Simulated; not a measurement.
# Te4Pb4, a composed functional: a self-consistent calculation at fixed positions

Program: an electronic-structure code (development build), plane waves with its own PAW datasets. The cell is strained, with displaced atoms. It was generated, and needn't be a real material.

## Input

Lengths are in Å, energies in eV and positions fractional. Keys for the starting density, mixing and convergence are left out.

```yaml
crystal:
  lattice:
    - [-6.2701, 0.046018, 0.050471]
    - [-0.050471, 0.140123, 6.325295]
    - [3.063796, 6.047326, 3.277535]
  atoms:
    - { symbol: Te, position: [0.770608, 0.24065, 0.492884] }
    - { symbol: Te, position: [0.218192, 0.747024, 0.511565] }
    - { symbol: Te, position: [0.008607, 0.557343, 0.970775] }
    - { symbol: Te, position: [0.483595, 0.994934, 0.012358] }
    - { symbol: Pb, position: [0.997141, 0.017722, 0.985301] }
    - { symbol: Pb, position: [0.423951, 0.47896, 0.002492] }
    - { symbol: Pb, position: [0.744193, 0.708099, 0.501926] }
    - { symbol: Pb, position: [0.305743, 0.230956, 0.545399] }
kpoints:
  mp_grid: { grid: [3, 4, 3], shift: [0.5, 0.0, 0.0] }
magnetization:
  spin_polarized: false
scf:
  occupations: { method: fermi_dirac }
  lower_state_search: "off"
hamiltonian:
  pseudopotentials: { kind: paw }
  xc: { exchange: slater, correlation: lda }
basis:
  ecutwfc: 420
```

## Result

- Free energy: -73719.0130 eV per cell, -9214.8766 eV per atom (its zero depends on the PAW datasets)
- Energy extrapolated to zero smearing: -73719.0034 eV per cell
- Valence electrons: 120
- k-points at the start of the run: 19
- Spin: not polarised

Electrons near each atom are the smooth valence density's integral over a sphere (radii in Å: Te 1.40, Pb 1.40). The spheres may overlap, only waves up to 11 Å⁻¹ are summed, and the values aren't ionic charges.

| Atom | Electrons |
|---|---|
| Te 1 | 14.19 |
| Te 2 | 14.18 |
| Te 3 | 14.32 |
| Te 4 | 14.24 |
| Pb 5 | 12.03 |
| Pb 6 | 12.19 |
| Pb 7 | 12.07 |
| Pb 8 | 12.01 |

Long-wave Fourier components of the smooth valence density, as its integral over the cell times exp(-iG·r), in electrons:

| h k l | d, Å | Re | Im |
|---|---|---|---|
| 0 0 1 | 5.995 | 0.19 | 6.09 |
| 0 1 1 | 5.698 | 2.80 | 0.36 |
| 1 0 0 | 5.589 | 1.44 | -6.26 |
| 1 0 -1 | 5.523 | -3.52 | -12.0 |
| 0 1 0 | 5.489 | -0.21 | 2.14 |
| 1 1 0 | 4.486 | -0.27 | 9.28 |
| 1 -1 -1 | 4.417 | -0.73 | 4.87 |
| 1 1 1 | 3.667 | -10.8 | 3.69 |
| 1 -1 -2 | 3.593 | -7.76 | -0.44 |
| 1 1 -1 | 3.521 | -7.68 | 8.49 |
| 1 -1 0 | 3.520 | -8.98 | -5.71 |
| 0 1 2 | 3.449 | -2.94 | -0.98 |
| 1 0 1 | 3.393 | 3.71 | -3.40 |
| 1 0 -2 | 3.348 | 7.28 | -11.7 |

This state isn't known to be the ground state.
